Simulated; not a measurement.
# Lu2Pd4Tb4, a composed functional: a self-consistent calculation at fixed positions

Program: an electronic-structure code (development build), plane waves with its own PAW datasets. The cell is a known structure type with other elements put in, at an estimated volume. It was generated, and needn't be a real material.

## Input

Lengths are in Å, energies in eV and positions fractional. Keys for the starting density, mixing and convergence are left out.

```yaml
crystal:
  lattice:
    - [7.86777, 0.0, 0.0]
    - [0.0, 7.86777, 0.0]
    - [0.0, 0.0, 3.926353]
  atoms:
    - { symbol: Lu, position: [0.0, 0.0, 0.0] }
    - { symbol: Lu, position: [0.5, 0.5, 0.0] }
    - { symbol: Pd, position: [0.36806, 0.86806, 0.0] }
    - { symbol: Pd, position: [0.13194, 0.36806, 0.0] }
    - { symbol: Pd, position: [0.63194, 0.13194, 0.0] }
    - { symbol: Pd, position: [0.86806, 0.63194, 0.0] }
    - { symbol: Tb, position: [0.16867, 0.66867, 0.5] }
    - { symbol: Tb, position: [0.33133, 0.16867, 0.5] }
    - { symbol: Tb, position: [0.83133, 0.33133, 0.5] }
    - { symbol: Tb, position: [0.66867, 0.83133, 0.5] }
kpoints:
  mp_grid: { grid: [3, 3, 5], shift: [0.0, 0.0, 0.5] }
magnetization:
  spin_polarized: false
scf:
  occupations: { method: methfessel_paxton, width: 0.0103 }
  lower_state_search: "off"
hamiltonian:
  pseudopotentials: { kind: paw }
  xc:
    exchange: { pbe: { weight: 1.0, kappa: 1.215, mu: 0.1136 } }
    correlation: pbesol
basis:
  ecutwfc: 420
```

## Result

- Free energy: -96090.8085 eV per cell, -9609.0808 eV per atom (its zero depends on the PAW datasets)
- Energy extrapolated to zero smearing: -96090.8080 eV per cell
- Valence electrons: 198
- k-points at the start of the run: 9
- Spin: not polarised

Electrons near each atom are the smooth valence density's integral over a sphere (radii in Å: Lu 1.40, Pd 1.40, Tb 1.40). The spheres may overlap, only waves up to 11 Å⁻¹ are summed, and the values aren't ionic charges.

| Atom | Electrons |
|---|---|
| Lu 1 | 22.78 |
| Lu 2 | 22.78 |
| Pd 3 | 17.28 |
| Pd 4 | 17.28 |
| Pd 5 | 17.28 |
| Pd 6 | 17.28 |
| Tb 7 | 16.86 |
| Tb 8 | 16.86 |
| Tb 9 | 16.86 |
| Tb 10 | 16.86 |

Long-wave Fourier components of the smooth valence density, as its integral over the cell times exp(-iG·r), in electrons:

| h k l | d, Å | Re | Im |
|---|---|---|---|
| 1 1 0 | 5.563 | -0.34 | 0.00 |
| 1 -1 0 | 5.563 | -0.34 | 0.00 |
| 0 2 0 | 3.934 | 5.26 | 0.00 |
| 2 0 0 | 3.934 | 5.26 | 0.00 |
| 0 0 1 | 3.926 | 39.2 | 0.00 |
| 1 2 0 | 3.519 | -0.33 | 0.00 |
| 1 -2 0 | 3.519 | 0.33 | 0.00 |
| 2 1 0 | 3.519 | 0.33 | 0.00 |
| 2 -1 0 | 3.519 | -0.33 | 0.00 |
| 1 1 1 | 3.208 | 24.9 | 0.00 |
| 1 1 -1 | 3.208 | 24.9 | 0.00 |
| 1 -1 1 | 3.208 | 24.9 | 0.00 |
| 1 -1 -1 | 3.208 | 24.9 | 0.00 |
| 2 2 0 | 2.782 | 45.0 | 0.00 |

This state isn't known to be the ground state.
